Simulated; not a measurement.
# Bi4Zn4, a composed functional: a self-consistent calculation at fixed positions

Program: an electronic-structure code (development build), plane waves with its own PAW datasets. The cell is strained, with displaced atoms. It was generated, and needn't be a real material.

## Input

Lengths are in Å, energies in eV and positions fractional. Keys for the starting density, mixing and convergence are left out.

```yaml
crystal:
  lattice:
    - [6.972989, 4.066076, 0.071637]
    - [-2.299506, 4.02308, 0.008261]
    - [0.051085, 0.044871, 7.423493]
  atoms:
    - { symbol: Bi, position: [0.164324, 0.508955, 0.37496] }
    - { symbol: Bi, position: [0.668715, 0.996785, 0.37836] }
    - { symbol: Bi, position: [0.333228, 0.994731, 0.890382] }
    - { symbol: Bi, position: [0.828483, 0.506728, 0.879435] }
    - { symbol: Zn, position: [0.159882, 0.504454, 0.000237] }
    - { symbol: Zn, position: [0.676453, 0.99322, 0.996139] }
    - { symbol: Zn, position: [0.334383, 0.992706, 0.507101] }
    - { symbol: Zn, position: [0.828186, 0.496374, 0.496449] }
kpoints:
  mp_grid: { grid: [3, 4, 3], shift: [0.0, 0.0, 0.0] }
magnetization:
  spin_polarized: false
scf:
  occupations: { method: cold, width: 0.0267 }
  lower_state_search: "off"
hamiltonian:
  pseudopotentials: { kind: paw }
  xc: { exchange: { b88: 0.48, slater: 0.52 }, correlation: pbe }
basis:
  ecutwfc: 420
```

## Result

- Free energy: -61890.3471 eV per cell, -7736.2934 eV per atom (its zero depends on the PAW datasets)
- Energy extrapolated to zero smearing: -61890.3470 eV per cell
- Valence electrons: 108
- k-points at the start of the run: 19
- Spin: not polarised

Electrons near each atom are the smooth valence density's integral over a sphere (radii in Å: Bi 1.40, Zn 1.40). The spheres may overlap, only waves up to 11 Å⁻¹ are summed, and the values aren't ionic charges.

| Atom | Electrons |
|---|---|
| Bi 1 | 12.77 |
| Bi 2 | 12.79 |
| Bi 3 | 12.76 |
| Bi 4 | 12.82 |
| Zn 5 | 11.08 |
| Zn 6 | 11.09 |
| Zn 7 | 11.02 |
| Zn 8 | 11.07 |

Long-wave Fourier components of the smooth valence density, as its integral over the cell times exp(-iG·r), in electrons:

| h k l | d, Å | Re | Im |
|---|---|---|---|
| 1 0 0 | 8.071 | 0.61 | 1.18 |
| 0 0 1 | 7.423 | 0.94 | -0.51 |
| 1 0 1 | 5.513 | 0.37 | -0.96 |
| 1 0 -1 | 5.415 | 1.03 | 0.37 |
| 0 1 0 | 4.634 | -0.01 | 2.63 |
| 2 0 0 | 4.035 | -40.8 | -0.34 |
| 1 1 0 | 4.034 | -38.2 | -0.36 |
| 1 -1 0 | 4.004 | -39.4 | -0.08 |
| 0 1 1 | 3.937 | 0.30 | 0.98 |
| 0 1 -1 | 3.925 | 0.29 | -0.03 |
| 0 0 2 | 3.711 | 39.9 | 38.0 |
| 2 0 1 | 3.572 | -22.3 | -8.07 |
| 1 1 1 | 3.562 | 20.8 | 8.49 |
| 1 -1 1 | 3.532 | 22.4 | 8.73 |

This state isn't known to be the ground state.
